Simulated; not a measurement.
# LaCs2O4I, PBE: a self-consistent calculation at fixed positions

Program: an electronic-structure code (development build), plane waves with its own PAW datasets. The cell is disordered. It was generated, and needn't be a real material.

## Input

Lengths are in Å, energies in eV and positions fractional. Keys for the starting density, mixing and convergence are left out.

```yaml
crystal:
  lattice:
    - [5.653918, -1.189269, 0.092874]
    - [0.162657, 6.098212, -0.61956]
    - [0.297889, -0.514498, 5.686488]
  atoms:
    - { symbol: La, position: [0.19651, 0.168584, 0.491769] }
    - { symbol: Cs, position: [0.725165, 0.615272, 0.368459] }
    - { symbol: Cs, position: [0.37847, 0.869829, 0.93297] }
    - { symbol: O, position: [0.072405, 0.552515, 0.647179] }
    - { symbol: O, position: [0.021258, 0.141737, 0.926655] }
    - { symbol: O, position: [0.807538, 0.023355, 0.706394] }
    - { symbol: O, position: [0.109999, 0.392441, 0.139932] }
    - { symbol: I, position: [0.56291, 0.38562, 0.843568] }
kpoints:
  mp_grid: { grid: [3, 3, 3], shift: [0.0, 0.5, 0.5] }
magnetization:
  spin_polarized: false
scf:
  occupations: { method: fermi_dirac }
  lower_state_search: "off"
hamiltonian:
  pseudopotentials: { kind: paw }
  xc: pbe
basis:
  ecutwfc: 420
```

## Result

- Free energy: -27369.1084 eV per cell, -3421.1385 eV per atom (its zero depends on the PAW datasets)
- Energy extrapolated to zero smearing: -27369.0133 eV per cell
- Valence electrons: 70
- k-points at the start of the run: 14
- Spin: not polarised

Electrons near each atom are the smooth valence density's integral over a sphere (radii in Å: La 1.40, Cs 1.40, O 0.95, I 1.40). The spheres may overlap, only waves up to 11 Å⁻¹ are summed, and the values aren't ionic charges.

| Atom | Electrons |
|---|---|
| La 1 | 8.15 |
| Cs 2 | 6.75 |
| Cs 3 | 6.75 |
| O 4 | 5.41 |
| O 5 | 5.34 |
| O 6 | 5.42 |
| O 7 | 5.35 |
| I 8 | 15.21 |

Long-wave Fourier components of the smooth valence density, as its integral over the cell times exp(-iG·r), in electrons:

| h k l | d, Å | Re | Im |
|---|---|---|---|
| 0 1 0 | 5.936 | -8.53 | -14.4 |
| 1 0 0 | 5.676 | 0.68 | -1.48 |
| 0 0 1 | 5.607 | 5.40 | 17.9 |
| 1 -1 0 | 4.497 | 9.67 | -1.30 |
| 0 1 -1 | 4.492 | -7.19 | -6.23 |
| 1 0 1 | 4.099 | -12.0 | -6.58 |
| 1 0 -1 | 3.886 | -2.60 | 5.21 |
| 1 -1 1 | 3.855 | 0.31 | 0.68 |
| 1 1 0 | 3.796 | 1.72 | -4.39 |
| 0 1 1 | 3.758 | 4.99 | -3.44 |
| 1 1 -1 | 3.263 | 19.4 | -16.7 |
| 1 -1 -1 | 3.240 | -5.65 | 1.20 |
| 1 1 1 | 3.036 | 1.43 | 10.9 |
| 0 2 0 | 2.968 | 7.32 | 2.52 |

This state isn't known to be the ground state.
